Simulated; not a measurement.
# In4Au2Ca2Ge, PBE: a self-consistent calculation at fixed positions

Program: an electronic-structure code (development build), plane waves with its own PAW datasets. The cell is a crystal's, with a point defect. It was generated, and needn't be a real material.

## Input

Lengths are in Å, energies in eV and positions fractional. Keys for the starting density, mixing and convergence are left out.

```yaml
crystal:
  lattice:
    - [4.685433, 0.011152, -0.1076]
    - [2.329584, -5.409155, -0.155754]
    - [0.179123, -0.144125, -7.653156]
  atoms:
    - { symbol: In, position: [0.335291, 0.289438, 0.956388] }
    - { symbol: In, position: [0.623134, 0.724047, 0.449946] }
    - { symbol: In, position: [0.65579, 0.733552, 0.045519] }
    - { symbol: In, position: [0.367191, 0.280614, 0.537985] }
    - { symbol: Au, position: [0.807838, 0.424143, 0.739356] }
    - { symbol: Au, position: [0.189949, 0.571055, 0.245641] }
    - { symbol: Ca, position: [0.075575, 0.83642, 0.749975] }
    - { symbol: Ca, position: [0.936649, 0.143992, 0.246668] }
    - { symbol: Ge, position: [0.818776, 0.183109, 0.944199] }
kpoints:
  mp_grid: { grid: [4, 4, 3], shift: [0.0, 0.0, 0.0] }
magnetization:
  spin_polarized: false
scf:
  occupations: { method: tetrahedron }
  lower_state_search: "off"
hamiltonian:
  pseudopotentials: { kind: paw }
  xc: pbe
basis:
  ecutwfc: 420
```

## Result

- Free energy: -56615.8079 eV per cell, -6290.6453 eV per atom (its zero depends on the PAW datasets)
- Valence electrons: 124
- k-points at the start of the run: 26
- Spin: not polarised

Electrons near each atom are the smooth valence density's integral over a sphere (radii in Å: In 1.40, Au 1.40, Ca 1.40, Ge 1.40). The spheres may overlap, only waves up to 11 Å⁻¹ are summed, and the values aren't ionic charges.

| Atom | Electrons |
|---|---|
| In 1 | 11.95 |
| In 2 | 11.52 |
| In 3 | 11.52 |
| In 4 | 11.52 |
| Au 5 | 18.35 |
| Au 6 | 17.94 |
| Ca 7 | 8.63 |
| Ca 8 | 8.67 |
| Ge 9 | 14.49 |

Long-wave Fourier components of the smooth valence density, as its integral over the cell times exp(-iG·r), in electrons:

| h k l | d, Å | Re | Im |
|---|---|---|---|
| 0 0 1 | 7.643 | 11.8 | 3.42 |
| 0 1 0 | 5.412 | -22.4 | -10.7 |
| 0 1 1 | 4.498 | 20.9 | -8.28 |
| 0 1 -1 | 4.340 | -10.4 | -9.85 |
| 1 0 0 | 4.306 | 4.81 | 9.32 |
| 1 1 0 | 4.287 | 0.95 | 0.69 |
| 1 1 1 | 3.834 | 21.5 | 6.46 |
| 0 0 2 | 3.821 | -2.01 | 5.09 |
| 1 0 1 | 3.797 | -8.90 | 10.3 |
| 1 0 -1 | 3.708 | 22.8 | 6.51 |
| 1 1 -1 | 3.651 | -5.65 | -2.96 |
| 0 1 2 | 3.179 | 19.0 | -3.66 |
| 0 1 -2 | 3.067 | 8.19 | -11.4 |
| 1 1 2 | 2.938 | -20.8 | 6.01 |

This state isn't known to be the ground state.
